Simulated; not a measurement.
# Zr4Pd12, r2SCAN: a self-consistent calculation at fixed positions

Program: an electronic-structure code (development build), plane waves with its own PAW datasets. The cell matches entry 1523504 of the Crystallography Open Database, at 1.024 times its volume per atom.

## Input

Lengths are in Å, energies in eV and positions fractional. Keys for the starting density, mixing and convergence are left out.

```yaml
crystal:
  lattice:
    - [2.828583, 4.899246, 0.0]
    - [-2.828583, 4.899246, 0.0]
    - [0.0, 0.0, 9.309326]
  atoms:
    - { symbol: Zr, position: [0.0, 0.0, 0.0] }
    - { symbol: Zr, position: [0.0, 0.0, 0.5] }
    - { symbol: Zr, position: [0.3333, 0.3334, 0.25] }
    - { symbol: Zr, position: [0.6666, 0.6667, 0.75] }
    - { symbol: Pd, position: [0.833, 0.833, 0.25] }
    - { symbol: Pd, position: [0.167, 0.666, 0.75] }
    - { symbol: Pd, position: [0.334, 0.833, 0.25] }
    - { symbol: Pd, position: [0.167, 0.167, 0.75] }
    - { symbol: Pd, position: [0.833, 0.334, 0.25] }
    - { symbol: Pd, position: [0.666, 0.167, 0.75] }
    - { symbol: Pd, position: [0.5, 0.5, 0.0] }
    - { symbol: Pd, position: [0.5, 0.0, 0.5] }
    - { symbol: Pd, position: [0.0, 0.5, 0.0] }
    - { symbol: Pd, position: [0.5, 0.5, 0.5] }
    - { symbol: Pd, position: [0.5, 0.0, 0.0] }
    - { symbol: Pd, position: [0.0, 0.5, 0.5] }
kpoints:
  mp_grid: { grid: [4, 4, 2], shift: [0.0, 0.0, 0.0] }
magnetization:
  spin_polarized: false
scf:
  occupations: { method: cold, width: 0.2194 }
  lower_state_search: "off"
hamiltonian:
  pseudopotentials: { kind: paw }
  xc: r2scan
basis:
  ecutwfc: 500
```

## Result

- Free energy: -100622.7078 eV per cell, -6288.9192 eV per atom (its zero depends on the PAW datasets)
- Energy extrapolated to zero smearing: -100622.7087 eV per cell
- Valence electrons: 264
- k-points at the start of the run: 14
- Spin: not polarised

Electrons near each atom are the smooth valence density's integral over a sphere (radii in Å: Zr 1.40, Pd 1.40). The spheres may overlap, only waves up to 11 Å⁻¹ are summed, and the values aren't ionic charges.

| Atom | Electrons |
|---|---|
| Zr 1 | 10.00 |
| Zr 2 | 10.00 |
| Zr 3 | 10.00 |
| Zr 4 | 10.00 |
| Pd 5 | 17.47 |
| Pd 6 | 17.47 |
| Pd 7 | 17.47 |
| Pd 8 | 17.47 |
| Pd 9 | 17.47 |
| Pd 10 | 17.47 |
| Pd 11 | 17.47 |
| Pd 12 | 17.47 |
| Pd 13 | 17.47 |
| Pd 14 | 17.47 |
| Pd 15 | 17.47 |
| Pd 16 | 17.47 |

Long-wave Fourier components of the smooth valence density, as its integral over the cell times exp(-iG·r), in electrons:

| h k l | d, Å | Re | Im |
|---|---|---|---|
| 1 0 0 | 4.899 | -6.48 | 0.00 |
| 0 1 0 | 4.899 | -6.48 | 0.00 |
| 1 1 0 | 4.899 | -6.47 | 0.00 |
| 0 0 2 | 4.655 | -0.02 | 0.00 |
| 1 0 1 | 4.335 | 11.1 | 0.00 |
| 1 0 -1 | 4.335 | -11.1 | 0.00 |
| 0 1 1 | 4.335 | 11.1 | 0.00 |
| 0 1 -1 | 4.335 | -11.1 | 0.00 |
| 1 1 1 | 4.335 | -11.1 | 0.00 |
| 1 1 -1 | 4.335 | 11.1 | 0.00 |
| 1 0 2 | 3.374 | -18.2 | 0.00 |
| 1 0 -2 | 3.374 | -18.2 | 0.00 |
| 0 1 2 | 3.374 | -18.2 | 0.00 |
| 0 1 -2 | 3.374 | -18.2 | 0.00 |

This state isn't known to be the ground state.
